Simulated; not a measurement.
# Tl3Sn, a composed functional: a self-consistent calculation at fixed positions

Program: an electronic-structure code (development build), plane waves with its own PAW datasets. The cell is a known structure type with other elements put in, at an estimated volume. It was generated, and needn't be a real material.

## Input

Lengths are in Å, energies in eV and positions fractional. Keys for the starting density, mixing and convergence are left out.

```yaml
crystal:
  lattice:
    - [4.913517, 0.0, 0.0]
    - [0.0, 4.913517, 0.0]
    - [0.0, 0.0, 4.913517]
  atoms:
    - { symbol: Tl, position: [0.0, 0.5, 0.5] }
    - { symbol: Tl, position: [0.5, 0.0, 0.5] }
    - { symbol: Tl, position: [0.5, 0.5, 0.0] }
    - { symbol: Sn, position: [0.0, 0.0, 0.0] }
kpoints:
  mp_grid: { grid: [4, 4, 4], shift: [0.0, 0.0, 0.0] }
magnetization:
  spin_polarized: false
scf:
  occupations: { method: fermi_dirac, width: 0.0687 }
  lower_state_search: "off"
hamiltonian:
  pseudopotentials: { kind: paw }
  xc: { exchange: { slater: 0.8, rpw86: 0.2 }, correlation: lyp }
basis:
  ecutwfc: 420
```

## Result

- Free energy: -39261.4359 eV per cell, -9815.3590 eV per atom (its zero depends on the PAW datasets)
- Energy extrapolated to zero smearing: -39261.3986 eV per cell
- Valence electrons: 53
- k-points at the start of the run: 10
- Spin: not polarised

Electrons near each atom are the smooth valence density's integral over a sphere (radii in Å: Tl 1.40, Sn 1.40). The spheres may overlap, only waves up to 11 Å⁻¹ are summed, and the values aren't ionic charges.

| Atom | Electrons |
|---|---|
| Tl 1 | 11.22 |
| Tl 2 | 11.22 |
| Tl 3 | 11.22 |
| Sn 4 | 12.09 |

Long-wave Fourier components of the smooth valence density, as its integral over the cell times exp(-iG·r), in electrons:

| h k l | d, Å | Re | Im |
|---|---|---|---|
| 0 0 1 | 4.913 | 1.12 | 0.00 |
| 0 1 0 | 4.913 | 1.12 | 0.00 |
| 1 0 0 | 4.913 | 1.12 | 0.00 |
| 0 1 1 | 3.474 | 1.15 | 0.00 |
| 0 1 -1 | 3.474 | 1.15 | 0.00 |
| 1 0 1 | 3.474 | 1.15 | 0.00 |
| 1 0 -1 | 3.474 | 1.15 | 0.00 |
| 1 1 0 | 3.474 | 1.15 | 0.00 |
| 1 -1 0 | 3.474 | 1.15 | 0.00 |
| 1 1 1 | 2.837 | 27.0 | 0.00 |
| 1 1 -1 | 2.837 | 27.0 | 0.00 |
| 1 -1 1 | 2.837 | 27.0 | 0.00 |
| 1 -1 -1 | 2.837 | 27.0 | 0.00 |
| 0 0 2 | 2.457 | 22.7 | 0.00 |

This state isn't known to be the ground state.
